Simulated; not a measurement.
# FGe, r2SCAN: a self-consistent calculation at fixed positions

Program: an electronic-structure code (development build), plane waves with its own PAW datasets. The system is an isolated atom, molecule or cluster in a periodic box.

## Input

Lengths are in Å, energies in eV and positions fractional. Keys for the starting density, mixing and convergence are left out.

```yaml
crystal:
  lattice:
    - [10.775483, 0.0, 0.0]
    - [0.0, 10.343514, 0.0]
    - [0.0, 0.0, 10.800112]
  atoms:
    - { symbol: F, position: [0.897185, 0.171803, 0.403462] }
    - { symbol: Ge, position: [0.707615, 0.217231, 0.426981] }
kpoints:
  mp_grid: { grid: [1, 1, 1], shift: [0.0, 0.0, 0.0] }
magnetization:
  spin_polarized: false
scf:
  occupations: { method: fermi_dirac }
  lower_state_search: "off"
hamiltonian:
  pseudopotentials: { kind: paw }
  xc: r2scan
basis:
  ecutwfc: 500
```

## Result

- Free energy: -5109.2444 eV per cell, -2554.6222 eV per atom (its zero depends on the PAW datasets)
- Energy extrapolated to zero smearing: -5109.1319 eV per cell
- Valence electrons: 21
- k-points at the start of the run: 1
- Spin: not polarised

Electrons near each atom are the smooth valence density's integral over a sphere (radii in Å: F 0.96, Ge 1.40). The spheres may overlap, only waves up to 11 Å⁻¹ are summed, and the values aren't ionic charges.

| Atom | Electrons |
|---|---|
| F 1 | 6.60 |
| Ge 2 | 12.29 |

Long-wave Fourier components of the smooth valence density, as its integral over the cell times exp(-iG·r), in electrons:

| h k l | d, Å | Re | Im |
|---|---|---|---|
| 0 0 1 | 10.800 | -17.7 | -9.92 |
| 1 0 0 | 10.775 | 2.28 | 17.0 |
| 0 1 0 | 10.344 | 6.07 | -19.1 |
| 1 0 1 | 7.628 | 6.22 | -16.2 |
| 1 0 -1 | 7.628 | -9.43 | -12.7 |
| 0 1 1 | 7.470 | -14.0 | 13.2 |
| 0 1 -1 | 7.470 | 3.97 | 19.2 |
| 1 1 0 | 7.462 | 17.6 | 2.82 |
| 1 -1 0 | 7.462 | -13.7 | 6.14 |
| 1 1 1 | 6.139 | -14.0 | -11.0 |
| 1 1 -1 | 6.139 | -15.7 | 5.72 |
| 1 -1 1 | 6.139 | 15.3 | 1.14 |
| 1 -1 -1 | 6.139 | 8.31 | -10.9 |
| 0 0 2 | 5.400 | 9.58 | 15.7 |

This state isn't known to be the ground state.
